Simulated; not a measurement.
# Ag2Se4Ni2, PBE +U with spin-orbit coupling: a self-consistent calculation at fixed positions

Program: an electronic-structure code (development build), plane waves with its own PAW datasets. The cell is a known structure type with other elements put in, at an estimated volume. It was generated, and needn't be a real material.

## Input

Lengths are in Å, energies in eV and positions fractional. Keys for the starting density, mixing and convergence are left out.

```yaml
crystal:
  lattice:
    - [0.0, 5.867302, 0.0]
    - [5.867302, 0.0, 0.0]
    - [2.933651, 2.933651, -5.294954]
  atoms:
    - { symbol: Ag, position: [0.0, 0.0, 0.0] }
    - { symbol: Ag, position: [0.75, 0.25, 0.5] }
    - { symbol: Se, position: [0.375, 0.395, 0.75] }
    - { symbol: Se, position: [0.605, 0.125, 0.25] }
    - { symbol: Se, position: [0.875, 0.855, 0.75] }
    - { symbol: Se, position: [0.145, 0.625, 0.25] }
    - { symbol: Ni, position: [0.5, 0.5, 0.0], spin: 2, spin_axis: [0.43612, 0.43612, -0.78715] }
    - { symbol: Ni, position: [0.25, 0.75, 0.5], spin: 2, spin_axis: [0.43612, 0.43612, -0.78715] }
kpoints:
  mp_grid: { grid: [4, 4, 4], shift: [0.0, 0.0, 0.0] }
magnetization:
  noncollinear: true
  spin_orbit: true
scf:
  occupations: { method: gaussian, width: 0.0384 }
hamiltonian:
  pseudopotentials: { kind: paw_fr }
  xc: pbe
  hubbard:
    sites: [{ species: Ni, l: d, u_eff: 5.64 }]
    projectors: all-electron-ortho-atomic
basis:
  ecutwfc: 420
```

## Result

- Free energy: -48738.8901 eV per cell, -6092.3613 eV per atom (its zero depends on the PAW datasets)
- Energy extrapolated to zero smearing: -48738.8880 eV per cell
- Valence electrons: 138
- k-points at the start of the run: 36
- Spin: spinor wavefunctions
- Total spin moment of the cell: about (0.8, 0.8, -0.1) μB

Electrons near each atom are the smooth valence density's integral over a sphere (radii in Å: Ag 1.40, Se 1.40, Ni 1.38). The spheres may overlap, only waves up to 11 Å⁻¹ are summed, and the values aren't ionic charges. The spin moments are the program's own, under a smooth weight round each atom that overlaps its neighbours', so an atom can show some of a neighbour's spin and they needn't add up to the total.

| Atom | Electrons | Spin moment (x, y, z), μB |
|---|---|---|
| Ag 1 | 18.17 | 0.00, 0.00, 0.00 |
| Ag 2 | 18.17 | 0.00, 0.00, 0.00 |
| Se 3 | 15.07 | 0.02, 0.01, 0.00 |
| Se 4 | 15.07 | 0.02, 0.02, 0.00 |
| Se 5 | 15.07 | 0.02, 0.02, 0.00 |
| Se 6 | 15.07 | 0.01, 0.02, 0.00 |
| Ni 7 | 17.55 | 0.28, 0.40, -0.04 |
| Ni 8 | 17.55 | 0.40, 0.28, -0.04 |

Eigenvalues of the Hubbard occupation matrices (spin and orbital together):

- Ni 7 3d: 0.09 0.88 0.93 0.95 0.95 0.98 0.98 0.98 0.98 0.98
- Ni 8 3d: 0.09 0.88 0.93 0.95 0.95 0.98 0.98 0.98 0.98 0.98

Long-wave Fourier components of the smooth valence density, as its integral over the cell times exp(-iG·r), in electrons:

| h k l | d, Å | Re | Im |
|---|---|---|---|
| 0 1 0 | 5.132 | -2.32 | 2.31 |
| 0 1 1 | 5.132 | -2.32 | -2.31 |
| 1 0 0 | 5.132 | -2.31 | -2.32 |
| 1 0 1 | 5.132 | -2.31 | 2.32 |
| 1 1 0 | 3.266 | 54.8 | 45.3 |
| 1 1 2 | 3.266 | 54.8 | -45.3 |
| 1 -1 1 | 3.266 | 54.8 | 45.3 |
| 1 -1 -1 | 3.266 | 54.8 | -45.3 |
| 0 1 2 | 3.025 | 0.98 | -0.95 |
| 0 1 -1 | 3.025 | 0.97 | 0.95 |
| 1 0 2 | 3.025 | 0.95 | 0.98 |
| 1 0 -1 | 3.025 | 0.95 | -0.97 |
| 0 2 1 | 2.934 | 9.55 | 0.00 |
| 2 0 1 | 2.934 | 9.55 | 0.00 |

This state isn't known to be the ground state.
